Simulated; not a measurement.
# STm, a composed functional: a self-consistent calculation at fixed positions

Program: an electronic-structure code (development build), plane waves with its own PAW datasets. The cell is a known structure type with other elements put in, at an estimated volume. It was generated, and needn't be a real material.

## Input

Lengths are in Å, energies in eV and positions fractional. Keys for the starting density, mixing and convergence are left out.

```yaml
crystal:
  lattice:
    - [0.0, 2.746637, 2.746637]
    - [2.746637, 0.0, 2.746637]
    - [2.746637, 2.746637, 0.0]
  atoms:
    - { symbol: S, position: [0.0, 0.0, 0.0] }
    - { symbol: Tm, position: [0.5, 0.5, 0.5], spin: 2.0 }
kpoints:
  mp_grid: { grid: [3, 3, 3], shift: [0, 0, 0] }
magnetization:
  spin_polarized: true
scf:
  occupations: { method: gaussian, width: 0.2448 }
hamiltonian:
  pseudopotentials: { kind: paw }
  xc: { preset: r2scan0, exx: 0.112 }
basis:
  ecutwfc: 500
```

## Result

The hybrid ran on the mesh above. Its free energy and density were then corrected to a 6×6×6 mesh, by adding the change that an r2SCAN run showed between the two meshes.

- Free energy: -13830.9523 eV per cell, -6915.4761 eV per atom (its zero depends on the PAW datasets)
- Valence electrons: 29
- Spin: collinear
- Total spin moment of the cell: about 1.3 μB

Electrons near each atom are the smooth valence density's integral over a sphere (radii in Å: S 1.32, Tm 1.40). The spheres may overlap, only waves up to 11 Å⁻¹ are summed, and the values aren't ionic charges. The spin moments are the program's own, from other spheres that don't overlap.

| Atom | Electrons | Spin moment, μB |
|---|---|---|
| S 1 | 5.53 | -0.01 |
| Tm 2 | 20.94 | 1.47 |

Long-wave Fourier components of the smooth valence density, as its integral over the cell times exp(-iG·r), in electrons:

| h k l | d, Å | Re | Im |
|---|---|---|---|
| 0 1 0 | 3.171 | -13.3 | 0.00 |
| 1 0 0 | 3.171 | -13.3 | 0.00 |
| 1 1 1 | 3.171 | -13.3 | 0.00 |
| 0 0 1 | 3.171 | -13.3 | 0.00 |
| 0 1 1 | 2.747 | 17.2 | 0.00 |
| 1 0 1 | 2.747 | 17.3 | 0.00 |
| 1 1 0 | 2.747 | 17.2 | 0.00 |
| 1 -1 0 | 1.942 | 12.0 | 0.00 |
| 0 1 -1 | 1.942 | 12.0 | 0.00 |
| 1 0 -1 | 1.942 | 12.0 | 0.00 |
| 1 1 2 | 1.942 | 12.0 | 0.00 |
| 1 2 1 | 1.942 | 12.0 | 0.00 |
| 2 1 1 | 1.942 | 12.0 | 0.00 |
| 0 2 1 | 1.656 | -9.29 | 0.00 |

This state isn't known to be the ground state. A hybrid can settle in a wrong state on a partly filled d or f shell, so these values are doubtful.
